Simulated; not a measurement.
# Li8Zn4Ge4, PBE: a self-consistent calculation at fixed positions

Program: an electronic-structure code (development build), plane waves with its own PAW datasets. The cell is a known structure type with other elements put in, then strained and with its atoms displaced. It was generated, and needn't be a real material.

## Input

Lengths are in Å, energies in eV and positions fractional. Keys for the starting density, mixing and convergence are left out.

```yaml
crystal:
  lattice:
    - [4.062621, -0.079522, 0.028735]
    - [-2.100179, 3.707384, 0.022639]
    - [0.111285, 0.165494, 16.101662]
  atoms:
    - { symbol: Li, position: [0.36854, 0.682522, 0.031903] }
    - { symbol: Li, position: [0.578335, 0.322921, 0.968998] }
    - { symbol: Zn, position: [0.965675, 0.976697, 0.390792] }
    - { symbol: Zn, position: [0.989234, 0.957063, 0.603044] }
    - { symbol: Li, position: [0.31295, 0.657289, 0.54957] }
    - { symbol: Li, position: [0.662625, 0.361743, 0.462323] }
    - { symbol: Zn, position: [0.95937, 0.043588, 0.136181] }
    - { symbol: Zn, position: [0.991672, 0.975615, 0.865345] }
    - { symbol: Ge, position: [0.342155, 0.69473, 0.876421] }
    - { symbol: Ge, position: [0.616009, 0.280994, 0.109189] }
    - { symbol: Li, position: [0.302205, 0.605051, 0.687938] }
    - { symbol: Li, position: [0.632883, 0.316318, 0.300288] }
    - { symbol: Li, position: [0.283583, 0.654952, 0.210366] }
    - { symbol: Li, position: [0.714118, 0.340104, 0.8026] }
    - { symbol: Ge, position: [0.367666, 0.670448, 0.375035] }
    - { symbol: Ge, position: [0.683819, 0.315704, 0.621374] }
kpoints:
  mp_grid: { grid: [5, 5, 2], shift: [0.0, 0.0, 0.5] }
magnetization:
  spin_polarized: false
scf:
  occupations: { method: fermi_dirac }
  lower_state_search: "off"
hamiltonian:
  pseudopotentials: { kind: paw }
  xc: pbe
basis:
  ecutwfc: 420
```

## Result

- Free energy: -32096.0454 eV per cell, -2006.0028 eV per atom (its zero depends on the PAW datasets)
- Energy extrapolated to zero smearing: -32096.0144 eV per cell
- Valence electrons: 128
- k-points at the start of the run: 25
- Spin: not polarised

Electrons near each atom are the smooth valence density's integral over a sphere (radii in Å: Li 1.40, Zn 1.40, Ge 1.40). The spheres may overlap, only waves up to 11 Å⁻¹ are summed, and the values aren't ionic charges.

| Atom | Electrons |
|---|---|
| Li 1 | 2.92 |
| Li 2 | 2.96 |
| Zn 3 | 11.64 |
| Zn 4 | 11.52 |
| Li 5 | 3.07 |
| Li 6 | 2.95 |
| Zn 7 | 11.57 |
| Zn 8 | 11.55 |
| Ge 9 | 13.26 |
| Ge 10 | 13.30 |
| Li 11 | 2.89 |
| Li 12 | 2.78 |
| Li 13 | 2.79 |
| Li 14 | 2.93 |
| Ge 15 | 13.33 |
| Ge 16 | 13.22 |

Long-wave Fourier components of the smooth valence density, as the integral over the cell of the density times exp(-iG·r), in electrons:

| h k l | d, Å | Re | Im |
|---|---|---|---|
| 0 0 1 | 16.098 | -2.44 | 0.32 |
| 0 0 2 | 8.049 | 6.81 | 0.19 |
| 0 0 3 | 5.366 | -4.97 | 0.62 |
| 0 0 4 | 4.024 | -72.4 | -6.48 |
| 0 1 0 | 3.665 | 12.0 | 1.42 |
| 1 -1 0 | 3.611 | 5.69 | 3.77 |
| 0 1 1 | 3.590 | -2.52 | -5.90 |
| 0 1 -1 | 3.558 | 4.80 | -2.75 |
| 1 -1 1 | 3.526 | 1.97 | -2.19 |
| 1 -1 -1 | 3.522 | -9.06 | 3.78 |
| 1 0 0 | 3.495 | 2.91 | 4.32 |
| 1 0 1 | 3.431 | -4.71 | 1.14 |
| 1 0 -1 | 3.400 | -5.89 | -6.10 |
| 0 1 2 | 3.362 | -33.2 | -1.88 |

This state isn't known to be the ground state.
